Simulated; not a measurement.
# Mo6Ru2, a composed functional: a self-consistent calculation at fixed positions

Program: an electronic-structure code (development build), plane waves with its own PAW datasets. The cell is a known structure type with other elements put in, at an estimated volume. It was generated, and needn't be a real material.

## Input

Lengths are in Å, energies in eV and positions fractional. Keys for the starting density, mixing and convergence are left out.

```yaml
crystal:
  lattice:
    - [3.19181927, 0.0, 0.0]
    - [1.59590914, -5.29041574, 0.0]
    - [0.0, 0.0, -8.73601863]
  atoms:
    - { symbol: Mo, position: [0.135, 0.73, 0.943] }
    - { symbol: Mo, position: [0.865, 0.27, 0.443] }
    - { symbol: Mo, position: [0.865, 0.27, 0.057] }
    - { symbol: Mo, position: [0.135, 0.73, 0.557] }
    - { symbol: Ru, position: [0.74, 0.52, 0.75] }
    - { symbol: Ru, position: [0.26, 0.48, 0.25] }
    - { symbol: Mo, position: [0.424, 0.152, 0.75] }
    - { symbol: Mo, position: [0.576, 0.848, 0.25] }
kpoints:
  mp_grid: { grid: [6, 4, 2], shift: [0.5, 0.0, 0.0] }
magnetization:
  spin_polarized: false
scf:
  occupations: { method: fermi_dirac, width: 0.0546 }
  lower_state_search: "off"
hamiltonian:
  pseudopotentials: { kind: paw }
  xc: { exchange: r2scan, correlation: pbesol }
basis:
  ecutwfc: 500
```

## Result

- Free energy: -41639.0412 eV per cell, -5204.8802 eV per atom (its zero depends on the PAW datasets)
- Energy extrapolated to zero smearing: -41639.0086 eV per cell
- Valence electrons: 116
- k-points at the start of the run: 24
- Spin: not polarised

Electrons near each atom are the smooth valence density's integral over a sphere (radii in Å: Mo 1.40, Ru 1.40). The spheres may overlap, only waves up to 11 Å⁻¹ are summed, and the values aren't ionic charges.

| Atom | Electrons |
|---|---|
| Mo 1 | 12.43 |
| Mo 2 | 12.43 |
| Mo 3 | 12.43 |
| Mo 4 | 12.43 |
| Ru 5 | 15.52 |
| Ru 6 | 15.52 |
| Mo 7 | 12.42 |
| Mo 8 | 12.42 |

Long-wave Fourier components of the smooth valence density, as its integral over the cell times exp(-iG·r), in electrons:

| h k l | d, Å | Re | Im |
|---|---|---|---|
| 0 1 0 | 5.290 | -19.2 | 0.00 |
| 0 1 1 | 4.525 | -0.62 | 0.00 |
| 0 1 -1 | 4.525 | 0.62 | 0.00 |
| 0 0 2 | 4.368 | -14.3 | 0.00 |
| 0 1 2 | 3.368 | 8.00 | 0.00 |
| 0 1 -2 | 3.368 | 8.00 | 0.00 |
| 1 0 0 | 3.056 | 5.57 | 0.00 |
| 1 1 0 | 3.056 | 5.57 | 0.00 |
| 1 0 1 | 2.884 | -4.11 | 0.00 |
| 1 0 -1 | 2.884 | 4.11 | 0.00 |
| 1 1 1 | 2.884 | 4.11 | 0.00 |
| 1 1 -1 | 2.884 | -4.11 | 0.00 |
| 0 2 0 | 2.645 | -13.5 | 0.00 |
| 0 1 3 | 2.551 | -30.4 | 0.00 |

This state isn't known to be the ground state.
